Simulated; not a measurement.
# O9C3Ca2Na2, PBE: a self-consistent calculation at fixed positions

Program: an electronic-structure code (development build), plane waves with its own PAW datasets. The cell is a slab in vacuum. It was generated, and needn't be a real material.

## Input

Lengths are in Å, energies in eV and positions fractional. Keys for the starting density, mixing and convergence are left out.

```yaml
crystal:
  lattice:
    - [8.063023, 0.0, 0.0]
    - [-0.91093, -8.018384, 0.0]
    - [0.0, 0.0, 11.837317]
  atoms:
    - { symbol: O, position: [0.619338, 0.963073, 0.172715] }
    - { symbol: O, position: [0.031458, 0.370071, 0.176274] }
    - { symbol: O, position: [0.609535, 0.705594, 0.186353] }
    - { symbol: O, position: [0.479327, 0.201839, 0.056817] }
    - { symbol: O, position: [0.797621, 0.516043, 0.060232] }
    - { symbol: O, position: [0.301975, 0.381102, 0.181522] }
    - { symbol: C, position: [0.577072, 0.844311, 0.218569] }
    - { symbol: C, position: [0.170955, 0.430298, 0.219502] }
    - { symbol: O, position: [0.983158, 0.009458, 0.039042] }
    - { symbol: O, position: [0.985474, 0.820244, 0.167475] }
    - { symbol: O, position: [0.185438, 0.01854, 0.171087] }
    - { symbol: C, position: [0.047082, 0.956147, 0.122929] }
    - { symbol: Ca, position: [0.200725, 0.239003, 0.026639] }
    - { symbol: Ca, position: [0.755325, 0.807965, 0.017704] }
    - { symbol: Na, position: [0.784894, 0.226654, 0.101195] }
    - { symbol: Na, position: [0.51186, 0.492937, 0.073633] }
kpoints:
  mp_grid: { grid: [3, 3, 1], shift: [0.5, 0.0, 0.0] }
magnetization:
  spin_polarized: false
scf:
  occupations: { method: fermi_dirac }
  lower_state_search: "off"
hamiltonian:
  pseudopotentials: { kind: paw }
  xc: pbe
basis:
  ecutwfc: 420
```

## Result

- Free energy: -12459.1688 eV per cell, -778.6980 eV per atom (its zero depends on the PAW datasets)
- Energy extrapolated to zero smearing: -12458.9805 eV per cell
- Valence electrons: 104
- k-points at the start of the run: 5
- Spin: not polarised

Electrons near each atom are the smooth valence density's integral over a sphere (radii in Å: O 0.95, C 1.06, Ca 1.40, Na 1.40). The spheres may overlap, only waves up to 11 Å⁻¹ are summed, and the values aren't ionic charges.

| Atom | Electrons |
|---|---|
| O 1 | 6.14 |
| O 2 | 5.86 |
| O 3 | 5.94 |
| O 4 | 5.40 |
| O 5 | 5.38 |
| O 6 | 5.93 |
| C 7 | 5.95 |
| C 8 | 5.13 |
| O 9 | 6.09 |
| O 10 | 5.91 |
| O 11 | 5.85 |
| C 12 | 6.33 |
| Ca 13 | 8.54 |
| Ca 14 | 8.44 |
| Na 15 | 8.26 |
| Na 16 | 8.48 |

Long-wave Fourier components of the smooth valence density, as its integral over the cell times exp(-iG·r), in electrons:

| h k l | d, Å | Re | Im |
|---|---|---|---|
| 0 0 1 | 11.837 | 70.3 | -59.8 |
| 0 1 0 | 8.018 | 4.44 | -9.03 |
| 1 0 0 | 8.011 | 3.34 | 8.39 |
| 0 1 1 | 6.639 | 1.15 | -11.8 |
| 0 1 -1 | 6.639 | 5.78 | -8.33 |
| 1 0 1 | 6.635 | 3.65 | 8.43 |
| 1 0 -1 | 6.635 | 1.63 | 11.3 |
| 1 -1 0 | 6.017 | 30.8 | 5.43 |
| 0 0 2 | 5.919 | 10.2 | -62.1 |
| 1 1 0 | 5.372 | -10.2 | -0.80 |
| 1 -1 1 | 5.364 | 32.7 | -13.9 |
| 1 -1 -1 | 5.364 | 16.8 | 9.07 |
| 1 1 1 | 4.892 | -3.76 | 6.11 |
| 1 1 -1 | 4.892 | -1.74 | -6.62 |

This state isn't known to be the ground state.
